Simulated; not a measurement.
# F10Sb4Ca2, r2SCAN: a self-consistent calculation at fixed positions

Program: an electronic-structure code (development build), plane waves with its own PAW datasets. The cell is a known structure type with other elements put in, at an estimated volume, with no exact symmetry. It was generated, and needn't be a real material.

## Input

Lengths are in Å, energies in eV and positions fractional. Keys for the starting density, mixing and convergence are left out.

```yaml
crystal:
  lattice:
    - [6.044391, 0.0, 0.0]
    - [-1.779602, 5.894319, 0.0]
    - [-1.597824, -2.536825, 7.042062]
  atoms:
    - { symbol: F, position: [0.083, 0.68, 0.395] }
    - { symbol: Sb, position: [0.0, 0.0, 0.0] }
    - { symbol: Sb, position: [0.689, 0.314, 0.756] }
    - { symbol: F, position: [0.285, 0.869, 0.082] }
    - { symbol: F, position: [0.247, 0.349, 0.072] }
    - { symbol: Ca, position: [0.336, 0.675, 0.733] }
    - { symbol: F, position: [0.687, 0.093, 0.904] }
    - { symbol: Sb, position: [0.0, 0.998, 0.498] }
    - { symbol: Ca, position: [0.658, 0.317, 0.268] }
    - { symbol: F, position: [0.633, 0.761, 0.44] }
    - { symbol: F, position: [0.388, 0.231, 0.572] }
    - { symbol: F, position: [0.928, 0.066, 0.262] }
    - { symbol: F, position: [0.734, 0.63, 0.915] }
    - { symbol: Sb, position: [0.31, 0.677, 0.242] }
    - { symbol: F, position: [0.067, 0.925, 0.754] }
    - { symbol: F, position: [0.922, 0.301, 0.621] }
kpoints:
  mp_grid: { grid: [3, 3, 3], shift: [0.5, 0.5, 0.5] }
magnetization:
  spin_polarized: false
scf:
  occupations: { method: gaussian, width: 0.0558 }
  lower_state_search: "off"
hamiltonian:
  pseudopotentials: { kind: paw }
  xc: r2scan
basis:
  ecutwfc: 500
```

## Result

- Free energy: -37725.9186 eV per cell, -2357.8699 eV per atom (its zero depends on the PAW datasets)
- Energy extrapolated to zero smearing: -37725.9140 eV per cell
- Valence electrons: 150
- k-points at the start of the run: 14
- Spin: not polarised

Electrons near each atom are the smooth valence density's integral over a sphere (radii in Å: F 0.96, Sb 1.40, Ca 1.40). The spheres may overlap, only waves up to 11 Å⁻¹ are summed, and the values aren't ionic charges.

| Atom | Electrons |
|---|---|
| F 1 | 6.82 |
| Sb 2 | 13.36 |
| Sb 3 | 13.88 |
| F 4 | 6.84 |
| F 5 | 6.82 |
| Ca 6 | 8.32 |
| F 7 | 6.82 |
| Sb 8 | 13.40 |
| Ca 9 | 8.32 |
| F 10 | 6.79 |
| F 11 | 6.83 |
| F 12 | 6.85 |
| F 13 | 6.83 |
| Sb 14 | 13.64 |
| F 15 | 6.84 |
| F 16 | 6.86 |

Long-wave Fourier components of the smooth valence density, as its integral over the cell times exp(-iG·r), in electrons:

| h k l | d, Å | Re | Im |
|---|---|---|---|
| 0 0 1 | 7.042 | -0.32 | 1.71 |
| 0 1 0 | 5.545 | 17.2 | 0.48 |
| 1 0 0 | 5.509 | 16.3 | 0.05 |
| 0 1 -1 | 5.321 | -11.9 | -0.35 |
| 1 0 -1 | 5.175 | 13.6 | -0.60 |
| 1 -1 0 | 4.895 | 4.72 | 0.47 |
| 1 -1 1 | 4.072 | 12.4 | -0.30 |
| 1 -1 -1 | 3.969 | -12.4 | 0.83 |
| 1 0 1 | 3.810 | -18.6 | -2.38 |
| 0 1 1 | 3.779 | 16.9 | 1.03 |
| 1 1 -1 | 3.622 | -2.48 | -0.39 |
| 0 1 -2 | 3.570 | 38.4 | 1.06 |
| 0 0 2 | 3.521 | -2.60 | 1.47 |
| 1 0 -2 | 3.491 | 41.1 | -1.70 |

This state isn't known to be the ground state.
